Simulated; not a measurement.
# Tb2Rh2, r2SCAN: a self-consistent calculation at fixed positions

Program: an electronic-structure code (development build), plane waves with its own PAW datasets. The cell is strained, with displaced atoms. It was generated, and needn't be a real material.

## Input

Lengths are in Å, energies in eV and positions fractional. Keys for the starting density, mixing and convergence are left out.

```yaml
crystal:
  lattice:
    - [7.147012, -0.050138, -0.034266]
    - [-0.025069, 3.516651, -0.064407]
    - [-0.017133, -0.064407, 3.541773]
  atoms:
    - { symbol: Tb, position: [0.220899, 0.529699, 0.549735], spin: 6.0 }
    - { symbol: Tb, position: [0.737701, 0.415563, 0.503144], spin: 6.0 }
    - { symbol: Rh, position: [0.986879, 0.992312, 0.990236], spin: 1.0 }
    - { symbol: Rh, position: [0.452184, 0.023271, 0.076264], spin: 1.0 }
kpoints:
  mp_grid: { grid: [3, 5, 5], shift: [0.0, 0.5, 0.5] }
magnetization:
  spin_polarized: true
scf:
  occupations: { method: fermi_dirac }
hamiltonian:
  pseudopotentials: { kind: paw }
  xc: r2scan
basis:
  ecutwfc: 500
```

## Result

- Free energy: -32747.1385 eV per cell, -8186.7846 eV per atom (its zero depends on the PAW datasets)
- Energy extrapolated to zero smearing: -32747.0706 eV per cell
- Valence electrons: 72
- k-points at the start of the run: 38
- Spin: collinear
- Total spin moment of the cell: about 12.2 μB

Electrons near each atom are the smooth valence density's integral over a sphere (radii in Å: Tb 1.40, Rh 1.40). The spheres may overlap, only waves up to 11 Å⁻¹ are summed, and the values aren't ionic charges. The spin moments are the program's own, from other spheres that don't overlap.

| Atom | Electrons | Spin moment, μB |
|---|---|---|
| Tb 1 | 16.78 | 6.06 |
| Tb 2 | 16.70 | 6.03 |
| Rh 3 | 16.22 | -0.26 |
| Rh 4 | 16.15 | -0.19 |

Long-wave Fourier components of the smooth valence density, as its integral over the cell times exp(-iG·r), in electrons:

| h k l | d, Å | Re | Im |
|---|---|---|---|
| 1 0 0 | 7.146 | 2.43 | -3.12 |
| 2 0 0 | 3.573 | -2.74 | 2.32 |
| 0 0 1 | 3.540 | -2.20 | -0.65 |
| 0 1 0 | 3.515 | 0.44 | -5.32 |
| 1 0 -1 | 3.185 | -1.27 | -9.11 |
| 1 -1 0 | 3.172 | -8.46 | -4.05 |
| 1 0 1 | 3.159 | 2.29 | 3.61 |
| 1 1 0 | 3.136 | 6.84 | 1.90 |
| 0 1 -1 | 2.541 | 36.1 | 9.32 |
| 2 0 -1 | 2.527 | 30.7 | 16.8 |
| 2 -1 0 | 2.524 | 33.2 | 8.76 |
| 2 0 1 | 2.502 | 37.1 | 4.94 |
| 2 1 0 | 2.488 | 33.9 | 13.7 |
| 0 1 1 | 2.450 | 32.6 | -4.07 |

This state isn't known to be the ground state. An open f shell has many self-consistent states, and a run often ends in a higher one.
